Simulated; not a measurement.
# Cs3GaF6, PBEsol: a self-consistent calculation at fixed positions

Program: an electronic-structure code (development build), plane waves with its own PAW datasets. The cell is strained, with displaced atoms. It was generated, and needn't be a real material.

## Input

Lengths are in Å, energies in eV and positions fractional. Keys for the starting density, mixing and convergence are left out.

```yaml
crystal:
  lattice:
    - [-0.133115, 4.574977, 4.659654]
    - [4.961818, -0.229583, 4.756123]
    - [4.707728, 4.417356, 0.024506]
  atoms:
    - { symbol: Cs, position: [0.784435, 0.745381, 0.753002] }
    - { symbol: Cs, position: [0.265149, 0.255068, 0.263627] }
    - { symbol: Cs, position: [0.988739, 0.020113, 0.000328] }
    - { symbol: Ga, position: [0.467888, 0.518322, 0.517674] }
    - { symbol: F, position: [0.2719, 0.715943, 0.706576] }
    - { symbol: F, position: [0.696021, 0.318081, 0.71318] }
    - { symbol: F, position: [0.684137, 0.289349, 0.314867] }
    - { symbol: F, position: [0.293012, 0.685502, 0.329342] }
    - { symbol: F, position: [0.703071, 0.721854, 0.303898] }
    - { symbol: F, position: [0.302263, 0.290765, 0.732203] }
kpoints:
  mp_grid: { grid: [3, 3, 4], shift: [0.5, 0.5, 0.0] }
magnetization:
  spin_polarized: false
scf:
  occupations: { method: cold, width: 0.0184 }
  lower_state_search: "off"
hamiltonian:
  pseudopotentials: { kind: paw }
  xc: pbesol
basis:
  ecutwfc: 420
```

## Result

- Free energy: -25313.6317 eV per cell, -2531.3632 eV per atom (its zero depends on the PAW datasets)
- Energy extrapolated to zero smearing: -25313.6317 eV per cell
- Valence electrons: 82
- k-points at the start of the run: 19
- Spin: not polarised

Electrons near each atom are the smooth valence density's integral over a sphere (radii in Å: Cs 1.40, Ga 1.40, F 0.96). The spheres may overlap, only waves up to 11 Å⁻¹ are summed, and the values aren't ionic charges.

| Atom | Electrons |
|---|---|
| Cs 1 | 6.68 |
| Cs 2 | 6.68 |
| Cs 3 | 6.73 |
| Ga 4 | 13.53 |
| F 5 | 6.70 |
| F 6 | 6.69 |
| F 7 | 6.66 |
| F 8 | 6.81 |
| F 9 | 6.67 |
| F 10 | 6.71 |

Long-wave Fourier components of the smooth valence density, as its integral over the cell times exp(-iG·r), in electrons:

| h k l | d, Å | Re | Im |
|---|---|---|---|
| 0 1 0 | 5.682 | -16.5 | 0.65 |
| 1 0 0 | 5.532 | -15.6 | -2.36 |
| 1 1 1 | 5.328 | -15.9 | 0.77 |
| 0 0 1 | 5.297 | -17.3 | 2.47 |
| 0 1 1 | 4.888 | 19.7 | -5.47 |
| 1 1 0 | 4.694 | 19.8 | 4.83 |
| 1 0 1 | 4.599 | 21.0 | 3.78 |
| 1 -1 0 | 3.494 | 13.3 | 0.78 |
| 1 2 1 | 3.428 | 11.9 | -3.26 |
| 1 0 -1 | 3.345 | 12.0 | 1.41 |
| 0 1 -1 | 3.308 | 13.0 | -1.30 |
| 2 1 1 | 3.263 | 11.5 | 3.87 |
| 1 1 2 | 3.222 | 11.9 | -4.04 |
| 0 2 1 | 3.015 | -4.13 | 2.64 |

This state isn't known to be the ground state.
